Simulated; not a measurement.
# Pd5C, r2SCAN: a self-consistent calculation at fixed positions

Program: an electronic-structure code (development build), plane waves with its own PAW datasets. The cell is a known structure type with other elements put in, then strained and with its atoms displaced. It was generated, and needn't be a real material.

## Input

Lengths are in Å, energies in eV and positions fractional. Keys for the starting density, mixing and convergence are left out.

```yaml
crystal:
  lattice:
    - [4.79266, -0.031331, -0.004466]
    - [-2.423463, 4.105956, 0.025965]
    - [-0.00366, 0.022454, 3.924122]
  atoms:
    - { symbol: Pd, position: [0.38848, 0.70512, 0.967993] }
    - { symbol: Pd, position: [0.679726, 0.322396, 0.997927] }
    - { symbol: C, position: [0.999459, 0.03141, 0.02657] }
    - { symbol: Pd, position: [0.50737, 0.005775, 0.46671] }
    - { symbol: Pd, position: [0.548535, 0.532003, 0.468424] }
    - { symbol: Pd, position: [0.020081, 0.486243, 0.51556] }
kpoints:
  mp_grid: { grid: [5, 5, 5], shift: [0.5, 0.0, 0.5] }
magnetization:
  spin_polarized: false
scf:
  occupations: { method: fermi_dirac }
  lower_state_search: "off"
hamiltonian:
  pseudopotentials: { kind: paw }
  xc: r2scan
basis:
  ecutwfc: 500
```

## Result

- Free energy: -35167.4315 eV per cell, -5861.2386 eV per atom (its zero depends on the PAW datasets)
- Energy extrapolated to zero smearing: -35167.3572 eV per cell
- Valence electrons: 94
- k-points at the start of the run: 63
- Spin: not polarised

Electrons near each atom are the smooth valence density's integral over a sphere (radii in Å: Pd 1.40, C 1.06). The spheres may overlap, only waves up to 11 Å⁻¹ are summed, and the values aren't ionic charges.

| Atom | Electrons |
|---|---|
| Pd 1 | 18.13 |
| Pd 2 | 18.15 |
| C 3 | 3.05 |
| Pd 4 | 18.50 |
| Pd 5 | 18.22 |
| Pd 6 | 18.20 |

Long-wave Fourier components of the smooth valence density, as its integral over the cell times exp(-iG·r), in electrons:

| h k l | d, Å | Re | Im |
|---|---|---|---|
| 1 -1 0 | 4.159 | -25.6 | 4.08 |
| 1 0 0 | 4.111 | -27.4 | 6.75 |
| 0 1 0 | 4.090 | -21.0 | 1.40 |
| 0 0 1 | 3.924 | -10.7 | -1.75 |
| 1 -1 -1 | 2.865 | 3.73 | 2.61 |
| 0 1 1 | 2.848 | 3.25 | -2.99 |
| 1 0 1 | 2.845 | 1.38 | 4.03 |
| 1 -1 1 | 2.844 | -0.88 | -1.92 |
| 1 0 -1 | 2.833 | -3.03 | -2.73 |
| 0 1 -1 | 2.815 | 6.44 | 1.50 |
| 2 -1 0 | 2.396 | 10.9 | 0.30 |
| 1 -2 0 | 2.383 | 10.0 | -4.09 |
| 1 1 0 | 2.357 | 7.95 | -8.86 |
| 2 -2 0 | 2.079 | 16.8 | -2.78 |

This state isn't known to be the ground state.
